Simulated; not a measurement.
# Tl2CdGeSe4, r2SCAN: a self-consistent calculation at fixed positions

Program: an electronic-structure code (development build), plane waves with its own PAW datasets. The cell is a slab in vacuum. It was generated, and needn't be a real material.

## Input

Lengths are in Å, energies in eV and positions fractional. Keys for the starting density, mixing and convergence are left out.

```yaml
crystal:
  lattice:
    - [6.756607, 0.0, 0.0]
    - [-1.754775, -6.513073, 0.0]
    - [0.0, 0.0, 20.4254801]
  atoms:
    - { symbol: Tl, position: [0.199492, 0.808109, 0.56308778] }
    - { symbol: Tl, position: [0.402039, 0.594428, 0.43254624] }
    - { symbol: Cd, position: [0.688963, 0.290246, 0.56674063] }
    - { symbol: Ge, position: [0.901558, 0.111602, 0.42740643] }
    - { symbol: Se, position: [0.287842, 0.08768, 0.41614689] }
    - { symbol: Se, position: [0.887547, 0.481646, 0.44450779] }
    - { symbol: Se, position: [0.31029, 0.340237, 0.58385311] }
    - { symbol: Se, position: [0.742728, 0.91482, 0.53397784] }
kpoints:
  mp_grid: { grid: [3, 3, 1], shift: [0.5, 0.0, 0.0] }
magnetization:
  spin_polarized: false
scf:
  occupations: { method: fermi_dirac }
  lower_state_search: "off"
hamiltonian:
  pseudopotentials: { kind: paw }
  xc: r2scan
efield:
  axis: 3
  dipole_correction: true
basis:
  ecutwfc: 500
```

## Result

- Free energy: -57400.6678 eV per cell, -7175.0835 eV per atom (its zero depends on the PAW datasets)
- Energy extrapolated to zero smearing: -57400.5528 eV per cell
- Valence electrons: 124
- k-points at the start of the run: 5
- Spin: not polarised

Electrons near each atom are the smooth valence density's integral over a sphere (radii in Å: Tl 1.40, Cd 1.40, Ge 1.40, Se 1.40). The spheres may overlap, only waves up to 11 Å⁻¹ are summed, and the values aren't ionic charges.

| Atom | Electrons |
|---|---|
| Tl 1 | 11.11 |
| Tl 2 | 11.12 |
| Cd 3 | 18.53 |
| Ge 4 | 12.54 |
| Se 5 | 14.76 |
| Se 6 | 14.88 |
| Se 7 | 14.79 |
| Se 8 | 14.89 |

Long-wave Fourier components of the smooth valence density, as its integral over the cell times exp(-iG·r), in electrons:

| h k l | d, Å | Re | Im |
|---|---|---|---|
| 0 0 1 | 20.425 | -112 | -0.44 |
| 0 0 2 | 10.213 | 78.6 | 0.33 |
| 0 0 3 | 6.809 | -34.6 | 0.64 |
| 1 0 0 | 6.524 | -0.56 | 3.26 |
| 0 1 0 | 6.513 | 2.54 | -23.4 |
| 1 0 1 | 6.215 | -2.36 | -12.6 |
| 1 0 -1 | 6.215 | 2.14 | 1.78 |
| 0 1 1 | 6.205 | -0.10 | 16.3 |
| 0 1 -1 | 6.205 | -4.72 | 23.0 |
| 1 0 2 | 5.498 | 6.04 | 23.6 |
| 1 0 -2 | 5.498 | -2.52 | -2.11 |
| 0 1 2 | 5.491 | -1.58 | -5.17 |
| 0 1 -2 | 5.491 | 5.85 | -14.0 |
| 1 -1 0 | 5.359 | -1.98 | -1.63 |

This state isn't known to be the ground state.
